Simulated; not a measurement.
# EuCuGa3, PBE +U: a self-consistent calculation at fixed positions

Program: an electronic-structure code (development build), plane waves with its own PAW datasets. The cell is a known structure type with other elements put in, at an estimated volume. It was generated, and needn't be a real material.

## Input

Lengths are in Å, energies in eV and positions fractional. Keys for the starting density, mixing and convergence are left out.

```yaml
crystal:
  lattice:
    - [0.0, 4.25588345, 0.0]
    - [4.25588345, 0.0, 0.0]
    - [2.12794223, 2.12794223, -5.30266502]
  atoms:
    - { symbol: Eu, position: [0.1486, 0.1486, 0.7028] }
    - { symbol: Cu, position: [0.51808, 0.51808, 0.96384] }
    - { symbol: Ga, position: [0.89842, 0.39842, 0.20316] }
    - { symbol: Ga, position: [0.39842, 0.89842, 0.20316] }
    - { symbol: Ga, position: [0.7444, 0.7444, 0.5112] }
kpoints:
  mp_grid: { grid: [5, 5, 4], shift: [0.5, 0.5, 0.0] }
magnetization:
  spin_polarized: true
scf:
  occupations: { method: fermi_dirac }
hamiltonian:
  pseudopotentials: { kind: paw }
  xc: pbe
  hubbard:
    projectors: all-electron-ortho-atomic
    sites:
      - { species: Cu, l: d, u_eff: 6.65 }
      - { species: Eu, l: f, u_eff: 2.8 }
basis:
  ecutwfc: 420
```

## Result

- Free energy: -26741.9565 eV per cell, -5348.3913 eV per atom (its zero depends on the PAW datasets)
- Energy extrapolated to zero smearing: -26741.9245 eV per cell
- Valence electrons: 75
- k-points at the start of the run: 33
- Spin: collinear
- Total spin moment of the cell: about 7.0 μB

Electrons near each atom are the smooth valence density's integral over a sphere (radii in Å: Eu 1.40, Cu 1.40, Ga 1.40). The spheres may overlap, only waves up to 11 Å⁻¹ are summed, and the values aren't ionic charges. The spin moments are the program's own, from other spheres that don't overlap.

| Atom | Electrons | Spin moment, μB |
|---|---|---|
| Eu 1 | 14.83 | 6.83 |
| Cu 2 | 18.76 | 0.00 |
| Ga 3 | 12.04 | 0.00 |
| Ga 4 | 12.04 | 0.00 |
| Ga 5 | 12.20 | -0.01 |

Long-wave Fourier components of the smooth valence density, as its integral over the cell times exp(-iG·r), in electrons:

| h k l | d, Å | Re | Im |
|---|---|---|---|
| 0 0 1 | 5.303 | 8.12 | -3.81 |
| 0 1 0 | 3.950 | -9.39 | 2.62 |
| 0 1 1 | 3.950 | -9.39 | -2.62 |
| 1 0 0 | 3.950 | -9.39 | 2.62 |
| 1 0 1 | 3.950 | -9.39 | -2.62 |
| 1 1 1 | 3.009 | 15.2 | 0.00 |
| 1 -1 0 | 3.009 | 15.2 | 0.00 |
| 1 0 -1 | 2.719 | -20.6 | -6.84 |
| 0 1 2 | 2.719 | -20.6 | 6.84 |
| 0 1 -1 | 2.719 | -20.6 | -6.84 |
| 1 0 2 | 2.719 | -20.6 | 6.84 |
| 0 0 2 | 2.651 | -0.46 | -9.32 |
| 1 1 0 | 2.617 | -2.41 | -27.8 |
| 1 1 2 | 2.617 | -2.41 | 27.8 |

This state isn't known to be the ground state.
